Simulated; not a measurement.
# S2Li2F2, B3LYP: a self-consistent calculation at fixed positions

Program: an electronic-structure code (development build), plane waves with its own PAW datasets. The cell is a known structure type with other elements put in, then strained and with its atoms displaced. It was generated, and needn't be a real material.

## Input

Lengths are in Å, energies in eV and positions fractional. Keys for the starting density, mixing and convergence are left out.

```yaml
crystal:
  lattice:
    - [3.796942, -0.012114, -0.056648]
    - [-1.908962, 3.148844, 0.012794]
    - [-2.018977, 1.016611, 7.431124]
  atoms:
    - { symbol: S, position: [0.412461, 0.585955, 0.171852] }
    - { symbol: S, position: [0.569661, 0.306281, 0.829253] }
    - { symbol: Li, position: [0.525544, 0.541305, 0.516084] }
    - { symbol: F, position: [0.145186, 0.838256, 0.498886] }
    - { symbol: F, position: [0.844845, 0.18086, 0.498704] }
    - { symbol: Li, position: [0.996399, 0.018401, 0.990352] }
kpoints:
  mp_grid: { grid: [3, 4, 1], shift: [0, 0, 0] }
magnetization:
  spin_polarized: false
scf:
  occupations: { method: fermi_dirac }
hamiltonian:
  pseudopotentials: { kind: paw }
  xc: b3lyp
basis:
  ecutwfc: 420
```

## Result

The hybrid ran on the mesh above. Its free energy and density were then corrected to a 6×6×3 mesh, by adding the change that a BLYP run showed between the two meshes.

- Free energy: -3842.3834 eV per cell, -640.3972 eV per atom (its zero depends on the PAW datasets)
- Valence electrons: 32
- k-points at the start of the run: 7
- Spin: not polarised

Electrons near each atom are the smooth valence density's integral over a sphere (radii in Å: S 1.32, Li 1.40, F 0.96). The spheres may overlap, only waves up to 11 Å⁻¹ are summed, and the values aren't ionic charges.

| Atom | Electrons |
|---|---|
| S 1 | 4.85 |
| S 2 | 4.93 |
| Li 3 | 3.15 |
| F 4 | 6.58 |
| F 5 | 6.59 |
| Li 6 | 3.07 |

Long-wave Fourier components of the smooth valence density, as its integral over the cell times exp(-iG·r), in electrons:

| h k l | d, Å | Re | Im |
|---|---|---|---|
| 0 0 1 | 7.405 | -8.63 | 0.32 |
| 0 0 2 | 3.703 | 12.4 | 0.05 |
| 1 -1 -1 | 3.234 | 0.84 | 1.39 |
| 1 0 0 | 3.191 | 1.87 | 0.32 |
| 1 0 -1 | 3.136 | -2.87 | -0.30 |
| 0 1 0 | 3.116 | 2.23 | -1.28 |
| 1 -1 0 | 3.109 | -0.15 | -0.16 |
| 0 1 1 | 3.016 | 0.12 | -0.07 |
| 1 -1 -2 | 2.837 | -5.05 | 1.40 |
| 1 0 1 | 2.761 | -6.19 | -0.78 |
| 0 1 -1 | 2.747 | -5.48 | -1.71 |
| 1 0 -2 | 2.658 | 9.36 | 0.07 |
| 1 -1 1 | 2.602 | 7.84 | -0.21 |
| 0 1 2 | 2.554 | 8.17 | 1.69 |

This state isn't known to be the ground state.
